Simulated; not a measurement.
# Mg2Si2Rh6, r2SCAN: a self-consistent calculation at fixed positions

Program: an electronic-structure code (development build), plane waves with its own PAW datasets. The cell is a known structure type with other elements put in, at an estimated volume. It was generated, and needn't be a real material.

## Input

Lengths are in Å, energies in eV and positions fractional. Keys for the starting density, mixing and convergence are left out.

```yaml
crystal:
  lattice:
    - [2.739017, 4.744116, 0.0]
    - [-2.739017, 4.744116, 0.0]
    - [-2.739017, 1.581368, 5.082506]
  atoms:
    - { symbol: Mg, position: [0.359, 0.282, 0.077] }
    - { symbol: Mg, position: [0.641, 0.718, 0.923] }
    - { symbol: Si, position: [0.15363, 0.69274, 0.46089] }
    - { symbol: Si, position: [0.84637, 0.30726, 0.53911] }
    - { symbol: Rh, position: [0.5606, 0.2231, 0.7308] }
    - { symbol: Rh, position: [0.2163, 0.8298, 0.7308] }
    - { symbol: Rh, position: [0.9539, 0.4855, 0.7308] }
    - { symbol: Rh, position: [0.4394, 0.7769, 0.2692] }
    - { symbol: Rh, position: [0.7837, 0.1702, 0.2692] }
    - { symbol: Rh, position: [0.0461, 0.5145, 0.2692] }
kpoints:
  mp_grid: { grid: [4, 5, 4], shift: [0.0, 0.0, 0.0] }
magnetization:
  spin_polarized: false
scf:
  occupations: { method: cold, width: 0.0454 }
  lower_state_search: "off"
hamiltonian:
  pseudopotentials: { kind: paw }
  xc: r2scan
basis:
  ecutwfc: 500
```

## Result

- Free energy: -43617.1809 eV per cell, -4361.7181 eV per atom (its zero depends on the PAW datasets)
- Energy extrapolated to zero smearing: -43617.1804 eV per cell
- Valence electrons: 130
- k-points at the start of the run: 42
- Spin: not polarised

Electrons near each atom are the smooth valence density's integral over a sphere (radii in Å: Mg 1.40, Si 1.40, Rh 1.40). The spheres may overlap, only waves up to 11 Å⁻¹ are summed, and the values aren't ionic charges.

| Atom | Electrons |
|---|---|
| Mg 1 | 10.33 |
| Mg 2 | 10.33 |
| Si 3 | 6.37 |
| Si 4 | 6.37 |
| Rh 5 | 16.88 |
| Rh 6 | 16.88 |
| Rh 7 | 16.88 |
| Rh 8 | 16.88 |
| Rh 9 | 16.88 |
| Rh 10 | 16.88 |

Long-wave Fourier components of the smooth valence density, as its integral over the cell times exp(-iG·r), in electrons:

| h k l | d, Å | Re | Im |
|---|---|---|---|
| 0 0 1 | 5.082 | -0.20 | 0.00 |
| 0 1 1 | 4.530 | -1.26 | 0.00 |
| 1 0 0 | 4.530 | -1.27 | 0.00 |
| 1 1 0 | 4.530 | -1.26 | 0.00 |
| 0 1 0 | 4.028 | -13.7 | 0.00 |
| 1 0 -1 | 4.028 | -13.7 | 0.00 |
| 1 1 1 | 4.028 | -13.7 | 0.00 |
| 0 1 2 | 2.971 | -8.51 | 0.00 |
| 1 0 1 | 2.971 | -8.51 | 0.00 |
| 1 1 -1 | 2.971 | -8.51 | 0.00 |
| 1 2 1 | 2.739 | -12.8 | 0.00 |
| 1 -1 -1 | 2.739 | -12.8 | 0.00 |
| 2 1 0 | 2.739 | -12.8 | 0.00 |
| 1 1 2 | 2.565 | 0.89 | 0.00 |

This state isn't known to be the ground state.
